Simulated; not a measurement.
# Ir4Si4, a composed functional: a self-consistent calculation at fixed positions

Program: an electronic-structure code (development build), plane waves with its own PAW datasets. The cell is a known structure type with other elements put in, at an estimated volume. It was generated, and needn't be a real material.

## Input

Lengths are in Å, energies in eV and positions fractional. Keys for the starting density, mixing and convergence are left out.

```yaml
crystal:
  lattice:
    - [4.62223132, 0.0, 0.0]
    - [0.0, 4.62223132, 0.0]
    - [0.0, 0.0, 4.62223132]
  atoms:
    - { symbol: Ir, position: [0.138, 0.138, 0.138] }
    - { symbol: Ir, position: [0.362, 0.862, 0.638] }
    - { symbol: Ir, position: [0.638, 0.362, 0.862] }
    - { symbol: Ir, position: [0.862, 0.638, 0.362] }
    - { symbol: Si, position: [0.845, 0.845, 0.845] }
    - { symbol: Si, position: [0.655, 0.155, 0.345] }
    - { symbol: Si, position: [0.345, 0.655, 0.155] }
    - { symbol: Si, position: [0.155, 0.345, 0.655] }
kpoints:
  mp_grid: { grid: [4, 4, 4], shift: [0.0, 0.0, 0.0] }
magnetization:
  spin_polarized: false
scf:
  occupations: { method: gaussian, width: 0.039 }
  lower_state_search: "off"
hamiltonian:
  pseudopotentials: { kind: paw }
  xc: { exchange: { rpbe: 0.15, b88: 0.85 }, correlation: lyp }
basis:
  ecutwfc: 420
```

## Result

- Free energy: -50385.2463 eV per cell, -6298.1558 eV per atom (its zero depends on the PAW datasets)
- Energy extrapolated to zero smearing: -50385.2462 eV per cell
- Valence electrons: 84
- k-points at the start of the run: 11
- Spin: not polarised

Electrons near each atom are the smooth valence density's integral over a sphere (radii in Å: Ir 1.40, Si 1.40). The spheres may overlap, only waves up to 11 Å⁻¹ are summed, and the values aren't ionic charges.

| Atom | Electrons |
|---|---|
| Ir 1 | 16.63 |
| Ir 2 | 16.63 |
| Ir 3 | 16.63 |
| Ir 4 | 16.63 |
| Si 5 | 4.26 |
| Si 6 | 4.26 |
| Si 7 | 4.26 |
| Si 8 | 4.26 |

Long-wave Fourier components of the smooth valence density, as the integral over the cell of the density times exp(-iG·r), in electrons:

| h k l | d, Å | Re | Im |
|---|---|---|---|
| 0 1 1 | 3.268 | 0.00 | -18.9 |
| 0 1 -1 | 3.268 | 0.00 | -18.9 |
| 1 0 1 | 3.268 | 0.00 | -18.9 |
| 1 0 -1 | 3.268 | 0.00 | 18.9 |
| 1 1 0 | 3.268 | 0.00 | -18.9 |
| 1 -1 0 | 3.268 | 0.00 | -18.9 |
| 1 1 1 | 2.669 | 10.2 | 13.9 |
| 1 1 -1 | 2.669 | 10.2 | -13.9 |
| 1 -1 1 | 2.669 | 10.2 | -13.9 |
| 1 -1 -1 | 2.669 | 10.2 | 13.9 |
| 0 0 2 | 2.311 | -5.27 | 0.00 |
| 0 2 0 | 2.311 | -5.27 | 0.00 |
| 2 0 0 | 2.311 | -5.27 | 0.00 |
| 0 1 2 | 2.067 | 0.00 | -15.3 |

This state isn't known to be the ground state.
